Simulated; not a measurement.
# LaPd2Ge2, r2SCAN: a self-consistent calculation at fixed positions

Program: an electronic-structure code (development build), plane waves with its own PAW datasets. The cell is a known structure type with other elements put in, then strained and with its atoms displaced. It was generated, and needn't be a real material.

## Input

Lengths are in Å, energies in eV and positions fractional. Keys for the starting density, mixing and convergence are left out.

```yaml
crystal:
  lattice:
    - [0.002405, 4.439462, 0.00242]
    - [4.489559, 0.002405, -0.031052]
    - [2.281787, 2.218143, -5.181579]
  atoms:
    - { symbol: La, position: [0.974347, 0.994102, 0.011358] }
    - { symbol: Pd, position: [0.745576, 0.259868, 0.472246] }
    - { symbol: Pd, position: [0.273386, 0.755422, 0.482462] }
    - { symbol: Ge, position: [0.351163, 0.363856, 0.237308] }
    - { symbol: Ge, position: [0.615906, 0.667439, 0.738372] }
kpoints:
  mp_grid: { grid: [5, 5, 4], shift: [0.0, 0.5, 0.5] }
magnetization:
  spin_polarized: false
scf:
  occupations: { method: cold, width: 0.0293 }
  lower_state_search: "off"
hamiltonian:
  pseudopotentials: { kind: paw }
  xc: r2scan
basis:
  ecutwfc: 500
```

## Result

- Free energy: -28846.1241 eV per cell, -5769.2248 eV per atom (its zero depends on the PAW datasets)
- Energy extrapolated to zero smearing: -28846.1242 eV per cell
- Valence electrons: 75
- k-points at the start of the run: 50
- Spin: not polarised

Electrons near each atom are the smooth valence density's integral over a sphere (radii in Å: La 1.40, Pd 1.40, Ge 1.40). The spheres may overlap, only waves up to 11 Å⁻¹ are summed, and the values aren't ionic charges.

| Atom | Electrons |
|---|---|
| La 1 | 8.09 |
| Pd 2 | 17.39 |
| Pd 3 | 17.39 |
| Ge 4 | 13.13 |
| Ge 5 | 13.07 |

Long-wave Fourier components of the smooth valence density, as its integral over the cell times exp(-iG·r), in electrons:

| h k l | d, Å | Re | Im |
|---|---|---|---|
| 0 0 1 | 5.167 | -23.0 | -4.92 |
| 0 1 1 | 4.138 | -12.9 | 0.14 |
| 0 1 0 | 4.097 | -7.33 | 1.53 |
| 1 0 0 | 4.081 | -11.6 | -0.44 |
| 1 0 1 | 4.077 | -7.04 | -2.16 |
| 1 1 1 | 3.158 | -0.59 | 1.30 |
| 1 -1 0 | 3.155 | -0.62 | 4.79 |
| 0 1 2 | 2.751 | 14.9 | 0.48 |
| 1 0 -1 | 2.723 | 17.8 | 0.88 |
| 1 0 2 | 2.720 | 11.9 | 2.41 |
| 0 1 -1 | 2.715 | 18.8 | -2.40 |
| 1 1 2 | 2.706 | 28.0 | 4.52 |
| 1 -1 -1 | 2.705 | 26.5 | -2.38 |
| 1 1 0 | 2.684 | 20.3 | -1.68 |

This state isn't known to be the ground state.
